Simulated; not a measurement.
# La2Zn8, PBEsol: a self-consistent calculation at fixed positions

Program: an electronic-structure code (development build), plane waves with its own PAW datasets. The cell is a known structure type with other elements put in, at an estimated volume, with no exact symmetry. It was generated, and needn't be a real material.

## Input

Lengths are in Å, energies in eV and positions fractional. Keys for the starting density, mixing and convergence are left out.

```yaml
crystal:
  lattice:
    - [3.32678926, 5.12693146, 0.04177607]
    - [3.41369318, -5.18036109, -0.09089987]
    - [0.04743521, -0.07876573, -6.17696886]
  atoms:
    - { symbol: La, position: [0.725638, 0.278234, 0.730025] }
    - { symbol: La, position: [0.256735, 0.728162, 0.261929] }
    - { symbol: Zn, position: [0.155858, 0.847203, 0.739968] }
    - { symbol: Zn, position: [0.843768, 0.14995, 0.23881] }
    - { symbol: Zn, position: [0.398942, 0.614821, 0.753455] }
    - { symbol: Zn, position: [0.609734, 0.386069, 0.247718] }
    - { symbol: Zn, position: [0.219558, 0.209038, 0.003868] }
    - { symbol: Zn, position: [0.786668, 0.786533, 0.50003] }
    - { symbol: Zn, position: [0.780602, 0.799697, 0.983214] }
    - { symbol: Zn, position: [0.205575, 0.204346, 0.491891] }
kpoints:
  mp_grid: { grid: [3, 3, 3], shift: [0.0, 0.5, 0.0] }
magnetization:
  spin_polarized: false
scf:
  occupations: { method: fermi_dirac, width: 0.018 }
  lower_state_search: "off"
hamiltonian:
  pseudopotentials: { kind: paw }
  xc: pbesol
basis:
  ecutwfc: 420
```

## Result

- Free energy: -38571.9866 eV per cell, -3857.1987 eV per atom (its zero depends on the PAW datasets)
- Energy extrapolated to zero smearing: -38571.9802 eV per cell
- Valence electrons: 118
- k-points at the start of the run: 14
- Spin: not polarised

Electrons near each atom are the smooth valence density's integral over a sphere (radii in Å: La 1.40, Zn 1.40). The spheres may overlap, only waves up to 11 Å⁻¹ are summed, and the values aren't ionic charges.

| Atom | Electrons |
|---|---|
| La 1 | 8.10 |
| La 2 | 8.09 |
| Zn 3 | 11.37 |
| Zn 4 | 11.36 |
| Zn 5 | 11.23 |
| Zn 6 | 11.21 |
| Zn 7 | 11.16 |
| Zn 8 | 11.21 |
| Zn 9 | 11.17 |
| Zn 10 | 11.19 |

Long-wave Fourier components of the smooth valence density, as its integral over the cell times exp(-iG·r), in electrons:

| h k l | d, Å | Re | Im |
|---|---|---|---|
| 0 0 1 | 6.175 | -1.27 | 0.30 |
| 0 1 0 | 5.682 | 5.32 | 0.20 |
| 1 0 0 | 5.599 | 2.97 | 0.52 |
| 1 -1 0 | 5.152 | 23.9 | -0.68 |
| 0 1 1 | 4.237 | -18.0 | -1.32 |
| 1 0 -1 | 4.151 | -15.8 | 1.54 |
| 1 0 1 | 4.144 | 13.2 | -0.41 |
| 0 1 -1 | 4.127 | 19.0 | -0.84 |
| 1 -1 -1 | 4.006 | -0.89 | 1.19 |
| 1 -1 1 | 3.907 | 2.90 | 2.89 |
| 1 1 0 | 3.370 | 13.6 | -0.41 |
| 0 0 2 | 3.087 | -8.02 | -0.30 |
| 1 -2 0 | 3.080 | 6.05 | 0.60 |
| 2 -1 0 | 3.040 | -0.21 | 0.21 |

This state isn't known to be the ground state.
